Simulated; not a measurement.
# KRu4O8, PBE: a self-consistent calculation at fixed positions

Program: an electronic-structure code (development build), plane waves with its own PAW datasets. The cell is strained, with displaced atoms. It was generated, and needn't be a real material.

## Input

Lengths are in Å, energies in eV and positions fractional. Keys for the starting density, mixing and convergence are left out.

```yaml
crystal:
  lattice:
    - [-0.002358, -0.036617, 3.119911]
    - [4.866991, -4.844053, 1.613931]
    - [4.865232, 4.839935, -1.621361]
  atoms:
    - { symbol: K, position: [0.484917, 0.998078, 0.006915] }
    - { symbol: Ru, position: [0.176108, 0.192584, 0.528141] }
    - { symbol: Ru, position: [0.325079, 0.483069, 0.161131] }
    - { symbol: Ru, position: [0.863147, 0.819663, 0.500817] }
    - { symbol: Ru, position: [0.646744, 0.520246, 0.821744] }
    - { symbol: O, position: [0.185838, 0.955722, 0.349449] }
    - { symbol: O, position: [0.143462, 0.653622, 0.952584] }
    - { symbol: O, position: [0.809555, 0.047906, 0.652114] }
    - { symbol: O, position: [0.814583, 0.348598, 0.034388] }
    - { symbol: O, position: [0.158342, 0.369741, 0.702572] }
    - { symbol: O, position: [0.524674, 0.29566, 0.396532] }
    - { symbol: O, position: [0.829981, 0.598015, 0.311804] }
    - { symbol: O, position: [0.444323, 0.703645, 0.609037] }
kpoints:
  mp_grid: { grid: [6, 3, 3], shift: [0.0, 0.0, 0.0] }
magnetization:
  spin_polarized: false
scf:
  occupations: { method: fermi_dirac }
  lower_state_search: "off"
hamiltonian:
  pseudopotentials: { kind: paw }
  xc: pbe
basis:
  ecutwfc: 420
```

## Result

- Free energy: -29584.1787 eV per cell, -2275.7061 eV per atom (its zero depends on the PAW datasets)
- Energy extrapolated to zero smearing: -29584.0595 eV per cell
- Valence electrons: 121
- k-points at the start of the run: 28
- Spin: not polarised

Electrons near each atom are the smooth valence density's integral over a sphere (radii in Å: K 1.40, Ru 1.40, O 0.95). The spheres may overlap, only waves up to 11 Å⁻¹ are summed, and the values aren't ionic charges.

| Atom | Electrons |
|---|---|
| K 1 | 7.86 |
| Ru 2 | 16.42 |
| Ru 3 | 15.91 |
| Ru 4 | 16.09 |
| Ru 5 | 16.02 |
| O 6 | 5.69 |
| O 7 | 5.80 |
| O 8 | 5.79 |
| O 9 | 5.80 |
| O 10 | 5.87 |
| O 11 | 5.76 |
| O 12 | 5.68 |
| O 13 | 5.85 |

Long-wave Fourier components of the smooth valence density, as its integral over the cell times exp(-iG·r), in electrons:

| h k l | d, Å | Re | Im |
|---|---|---|---|
| 0 1 0 | 6.854 | -16.8 | -0.96 |
| 0 0 1 | 6.848 | -15.1 | 3.72 |
| 0 1 1 | 4.866 | -22.1 | 0.48 |
| 0 1 -1 | 4.823 | -22.0 | 0.21 |
| 0 2 0 | 3.427 | 9.55 | 0.94 |
| 0 0 2 | 3.424 | 14.8 | -4.10 |
| 0 2 1 | 3.076 | 31.8 | -3.64 |
| 0 1 2 | 3.074 | 13.5 | -1.33 |
| 0 2 -1 | 3.054 | 19.5 | 2.53 |
| 0 1 -2 | 3.052 | 26.0 | 1.96 |
| 1 1 -1 | 2.989 | -1.96 | -1.20 |
| 1 0 -1 | 2.972 | -3.68 | 0.24 |
| 1 1 0 | 2.969 | -1.75 | 1.54 |
| 1 0 0 | 2.947 | -0.66 | -2.59 |

This state isn't known to be the ground state.
